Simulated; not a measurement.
# Bi2Te3K2Yb2S4, r2SCAN: a self-consistent calculation at fixed positions

Program: an electronic-structure code (development build), plane waves with its own PAW datasets. The cell is a stack of two films. It was generated, and needn't be a real material.

## Input

Lengths are in Å, energies in eV and positions fractional. Keys for the starting density, mixing and convergence are left out.

```yaml
crystal:
  lattice:
    - [4.289816, 0.047928, 0.059291]
    - [-2.186414, -3.787693, -0.023072]
    - [0.354057, -0.045326, 25.148261]
  atoms:
    - { symbol: Bi, position: [0.700242, 0.941373, 0.411291] }
    - { symbol: Bi, position: [0.391086, 0.253057, 0.233066] }
    - { symbol: Te, position: [0.046418, 0.612616, 0.323909] }
    - { symbol: Te, position: [0.739075, 0.959772, 0.154438] }
    - { symbol: Te, position: [0.986934, 0.588221, 0.036427] }
    - { symbol: K, position: [0.935794, 0.390919, 0.682856] }
    - { symbol: K, position: [0.296926, 0.102886, 0.95012] }
    - { symbol: Yb, position: [0.306744, 0.114718, 0.554372] }
    - { symbol: Yb, position: [0.633107, 0.739071, 0.820648] }
    - { symbol: S, position: [0.625836, 0.748517, 0.604656] }
    - { symbol: S, position: [0.936859, 0.413065, 0.865988] }
    - { symbol: S, position: [0.94365, 0.405798, 0.499908] }
    - { symbol: S, position: [0.311746, 0.081689, 0.763585] }
kpoints:
  mp_grid: { grid: [5, 5, 1], shift: [0.0, 0.0, 0.0] }
magnetization:
  spin_polarized: false
scf:
  occupations: { method: fermi_dirac }
  lower_state_search: standard
hamiltonian:
  pseudopotentials: { kind: paw }
  xc: r2scan
basis:
  ecutwfc: 500
```

## Result

- Free energy: -80139.4739 eV per cell, -6164.5749 eV per atom (its zero depends on the PAW datasets)
- Energy extrapolated to zero smearing: -80139.2262 eV per cell
- Valence electrons: 168
- k-points at the start of the run: 13
- Spin: not polarised

Electrons near each atom are the smooth valence density's integral over a sphere (radii in Å: Bi 1.40, Te 1.40, K 1.40, Yb 1.40, S 1.32). The spheres may overlap, only waves up to 11 Å⁻¹ are summed, and the values aren't ionic charges.

| Atom | Electrons |
|---|---|
| Bi 1 | 12.56 |
| Bi 2 | 12.64 |
| Te 3 | 14.01 |
| Te 4 | 13.91 |
| Te 5 | 13.96 |
| K 6 | 7.86 |
| K 7 | 7.89 |
| Yb 8 | 21.93 |
| Yb 9 | 21.90 |
| S 10 | 5.37 |
| S 11 | 5.37 |
| S 12 | 5.29 |
| S 13 | 5.29 |

Long-wave Fourier components of the smooth valence density, as its integral over the cell times exp(-iG·r), in electrons:

| h k l | d, Å | Re | Im |
|---|---|---|---|
| 0 0 1 | 25.141 | -7.26 | 0.92 |
| 0 0 2 | 12.570 | -3.18 | 4.04 |
| 0 0 3 | 8.380 | -21.4 | 10.1 |
| 0 0 4 | 6.285 | 0.01 | -32.7 |
| 0 0 5 | 5.028 | 27.0 | 6.66 |
| 0 0 6 | 4.190 | 16.1 | -15.3 |
| 0 1 0 | 3.763 | 11.1 | 6.34 |
| 1 -1 0 | 3.762 | 2.80 | -7.46 |
| 1 -1 1 | 3.733 | -0.81 | 17.7 |
| 0 1 1 | 3.724 | -17.3 | 12.9 |
| 0 1 -1 | 3.719 | -8.25 | 17.2 |
| 1 -1 -1 | 3.708 | 1.89 | -7.89 |
| 1 0 0 | 3.690 | -1.54 | 6.63 |
| 1 0 1 | 3.665 | 3.92 | 1.51 |

This state isn't known to be the ground state.
